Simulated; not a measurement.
# K2H2F4, BLYP: a self-consistent calculation at fixed positions

Program: an electronic-structure code (development build), plane waves with its own PAW datasets. The cell is strained, with displaced atoms. It was generated, and needn't be a real material.

## Input

Lengths are in Å, energies in eV and positions fractional. Keys for the starting density, mixing and convergence are left out.

```yaml
crystal:
  lattice:
    - [-2.803915, 2.894412, 3.68078]
    - [2.744948, -2.649068, 3.427411]
    - [2.841587, 2.68674, -3.476506]
  atoms:
    - { symbol: K, position: [0.984718, 0.994498, 0.974396] }
    - { symbol: K, position: [0.498117, 0.474023, 0.970538] }
    - { symbol: H, position: [0.492351, 0.005489, 0.50728] }
    - { symbol: H, position: [0.991629, 0.516181, 0.505395] }
    - { symbol: F, position: [0.64869, 0.154277, 0.802436] }
    - { symbol: F, position: [0.159811, 0.337416, 0.496522] }
    - { symbol: F, position: [0.397884, 0.883975, 0.239997] }
    - { symbol: F, position: [0.870278, 0.643975, 0.52122] }
kpoints:
  mp_grid: { grid: [4, 4, 5], shift: [0.0, 0.0, 0.0] }
magnetization:
  spin_polarized: false
scf:
  occupations: { method: gaussian, width: 0.0229 }
  lower_state_search: "off"
hamiltonian:
  pseudopotentials: { kind: paw }
  xc: blyp
basis:
  ecutwfc: 420
```

## Result

- Free energy: -6363.9351 eV per cell, -795.4919 eV per atom (its zero depends on the PAW datasets)
- Energy extrapolated to zero smearing: -6363.9351 eV per cell
- Valence electrons: 48
- k-points at the start of the run: 42
- Spin: not polarised

Electrons near each atom are the smooth valence density's integral over a sphere (radii in Å: K 1.40, H 0.66, F 0.96). The spheres may overlap, only waves up to 11 Å⁻¹ are summed, and the values aren't ionic charges.

| Atom | Electrons |
|---|---|
| K 1 | 8.36 |
| K 2 | 8.42 |
| H 3 | 0.97 |
| H 4 | 1.05 |
| F 5 | 6.88 |
| F 6 | 6.80 |
| F 7 | 6.83 |
| F 8 | 6.90 |

Long-wave Fourier components of the smooth valence density, as its integral over the cell times exp(-iG·r), in electrons:

| h k l | d, Å | Re | Im |
|---|---|---|---|
| 1 0 0 | 4.541 | -1.16 | 1.09 |
| 1 0 -1 | 4.427 | 0.17 | 0.95 |
| 0 1 0 | 4.351 | 1.19 | -2.31 |
| 0 1 -1 | 4.237 | 0.21 | 0.16 |
| 0 0 1 | 3.973 | 1.22 | 2.52 |
| 1 -1 0 | 3.916 | 2.51 | -0.84 |
| 1 1 -1 | 3.547 | 36.6 | -1.56 |
| 1 -1 -1 | 2.793 | 3.48 | -1.82 |
| 1 -1 1 | 2.785 | 6.52 | 1.90 |
| 2 0 -1 | 2.715 | 1.64 | 0.47 |
| 1 1 0 | 2.697 | -1.36 | 1.62 |
| 1 1 -2 | 2.597 | 1.14 | -2.47 |
| 0 2 -1 | 2.551 | 0.64 | 1.80 |
| 1 0 1 | 2.406 | -14.2 | 3.44 |

This state isn't known to be the ground state.
